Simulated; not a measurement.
# Si6Cu6Er6, PBE: a self-consistent calculation at fixed positions

Program: an electronic-structure code (development build), plane waves with its own PAW datasets. The cell is a slab in vacuum. It was generated, and needn't be a real material.

## Input

Lengths are in Å, energies in eV and positions fractional. Keys for the starting density, mixing and convergence are left out.

```yaml
crystal:
  lattice:
    - [4.068053, 0.0, 0.0]
    - [0.150483, -7.259103, 0.0]
    - [0.0, 0.0, 22.747019]
  atoms:
    - { symbol: Si, position: [0.229291, 0.731842, 0.02433] }
    - { symbol: Si, position: [0.716639, 0.74654, 0.18373] }
    - { symbol: Si, position: [0.188658, 0.70645, 0.343947] }
    - { symbol: Si, position: [0.233398, 0.241583, 0.136092] }
    - { symbol: Si, position: [0.717502, 0.230421, 0.286227] }
    - { symbol: Si, position: [0.187382, 0.205243, 0.447504] }
    - { symbol: Cu, position: [0.236822, 0.23491, 0.027305] }
    - { symbol: Cu, position: [0.705726, 0.217263, 0.184763] }
    - { symbol: Cu, position: [0.206064, 0.221431, 0.341937] }
    - { symbol: Cu, position: [0.23054, 0.734144, 0.130576] }
    - { symbol: Cu, position: [0.728687, 0.729889, 0.288911] }
    - { symbol: Cu, position: [0.170676, 0.696192, 0.449245] }
    - { symbol: Er, position: [0.738493, 0.005773, 0.078023] }
    - { symbol: Er, position: [0.218956, 0.979197, 0.238677] }
    - { symbol: Er, position: [0.716426, 0.973717, 0.397828] }
    - { symbol: Er, position: [0.734803, 0.49651, 0.078976] }
    - { symbol: Er, position: [0.221093, 0.472655, 0.241926] }
    - { symbol: Er, position: [0.687072, 0.468972, 0.394947] }
kpoints:
  mp_grid: { grid: [5, 3, 1], shift: [0.0, 0.0, 0.0] }
magnetization:
  spin_polarized: false
scf:
  occupations: { method: fermi_dirac }
  lower_state_search: "off"
hamiltonian:
  pseudopotentials: { kind: paw }
  xc: pbe
basis:
  ecutwfc: 420
```

## Result

- Free energy: -116085.0426 eV per cell, -6449.1690 eV per atom (its zero depends on the PAW datasets)
- Energy extrapolated to zero smearing: -116083.3592 eV per cell
- Valence electrons: 270
- k-points at the start of the run: 8
- Spin: not polarised

Electrons near each atom are the smooth valence density's integral over a sphere (radii in Å: Si 1.40, Cu 1.40, Er 1.40). The spheres may overlap, only waves up to 11 Å⁻¹ are summed, and the values aren't ionic charges.

| Atom | Electrons |
|---|---|
| Si 1 | 3.05 |
| Si 2 | 3.47 |
| Si 3 | 3.53 |
| Si 4 | 3.55 |
| Si 5 | 3.57 |
| Si 6 | 3.11 |
| Cu 7 | 18.31 |
| Cu 8 | 18.94 |
| Cu 9 | 18.82 |
| Cu 10 | 18.81 |
| Cu 11 | 18.82 |
| Cu 12 | 18.31 |
| Er 13 | 20.02 |
| Er 14 | 20.07 |
| Er 15 | 20.02 |
| Er 16 | 20.04 |
| Er 17 | 20.09 |
| Er 18 | 20.04 |

Long-wave Fourier components of the smooth valence density, as its integral over the cell times exp(-iG·r), in electrons:

| h k l | d, Å | Re | Im |
|---|---|---|---|
| 0 0 1 | 22.747 | 13.8 | -180 |
| 0 0 2 | 11.373 | -14.3 | -1.43 |
| 0 0 3 | 7.582 | 16.2 | -59.6 |
| 0 1 0 | 7.259 | -1.05 | -3.10 |
| 0 1 1 | 6.915 | 5.13 | -20.0 |
| 0 1 -1 | 6.915 | 6.42 | -18.6 |
| 0 1 2 | 6.119 | -6.62 | -4.32 |
| 0 1 -2 | 6.119 | -0.53 | 3.57 |
| 0 0 4 | 5.687 | -13.2 | -7.86 |
| 0 1 3 | 5.244 | 5.66 | -19.7 |
| 0 1 -3 | 5.244 | -3.06 | -26.3 |
| 0 0 5 | 4.549 | 15.2 | -49.0 |
| 0 1 4 | 4.477 | -10.3 | -2.92 |
| 0 1 -4 | 4.477 | 8.43 | -2.59 |

This state isn't known to be the ground state.
